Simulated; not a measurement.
# Nb2P2S2, PBE: a self-consistent calculation at fixed positions

Program: an electronic-structure code (development build), plane waves with its own PAW datasets. The cell is strained, with displaced atoms. It was generated, and needn't be a real material.

## Input

Lengths are in Å, energies in eV and positions fractional. Keys for the starting density, mixing and convergence are left out.

```yaml
crystal:
  lattice:
    - [0.104308, 0.016133, 4.736277]
    - [3.543668, 0.000457, 0.075896]
    - [1.72047, 6.015352, -2.30991]
  atoms:
    - { symbol: Nb, position: [0.604582, 0.888288, 0.236218] }
    - { symbol: Nb, position: [0.376776, 0.139727, 0.752047] }
    - { symbol: P, position: [0.228335, 0.505807, 0.008262] }
    - { symbol: P, position: [0.783356, 0.494636, 0.015886] }
    - { symbol: S, position: [0.190575, 0.787374, 0.415701] }
    - { symbol: S, position: [0.783092, 0.219637, 0.581351] }
kpoints:
  mp_grid: { grid: [4, 5, 3], shift: [0.5, 0.0, 0.0] }
magnetization:
  spin_polarized: false
scf:
  occupations: { method: fermi_dirac }
  lower_state_search: "off"
hamiltonian:
  pseudopotentials: { kind: paw }
  xc: pbe
basis:
  ecutwfc: 420
```

## Result

- Free energy: -12424.8722 eV per cell, -2070.8120 eV per atom (its zero depends on the PAW datasets)
- Energy extrapolated to zero smearing: -12424.8280 eV per cell
- Valence electrons: 48
- k-points at the start of the run: 30
- Spin: not polarised

Electrons near each atom are the smooth valence density's integral over a sphere (radii in Å: Nb 1.40, P 1.39, S 1.32). The spheres may overlap, only waves up to 11 Å⁻¹ are summed, and the values aren't ionic charges.

| Atom | Electrons |
|---|---|
| Nb 1 | 11.39 |
| Nb 2 | 11.27 |
| P 3 | 4.93 |
| P 4 | 4.88 |
| S 5 | 5.39 |
| S 6 | 5.38 |

Long-wave Fourier components of the smooth valence density, as its integral over the cell times exp(-iG·r), in electrons:

| h k l | d, Å | Re | Im |
|---|---|---|---|
| 0 0 1 | 6.023 | 0.32 | -0.63 |
| 1 0 0 | 4.415 | -10.7 | -0.66 |
| 1 0 -1 | 4.395 | -10.2 | -0.12 |
| 0 1 1 | 3.397 | 8.83 | -0.28 |
| 0 1 0 | 3.397 | 7.59 | -0.96 |
| 1 0 1 | 3.072 | 5.09 | 0.38 |
| 1 0 -2 | 3.052 | 6.02 | -0.37 |
| 0 0 2 | 3.011 | -7.17 | -1.51 |
| 1 1 0 | 2.896 | -8.50 | 0.71 |
| 1 -1 -1 | 2.778 | -8.27 | -0.94 |
| 0 1 2 | 2.656 | -12.7 | 0.47 |
| 0 1 -1 | 2.656 | -12.9 | 0.90 |
| 1 1 1 | 2.615 | -5.14 | -0.19 |
| 1 1 -1 | 2.606 | -3.59 | -0.22 |

This state isn't known to be the ground state.
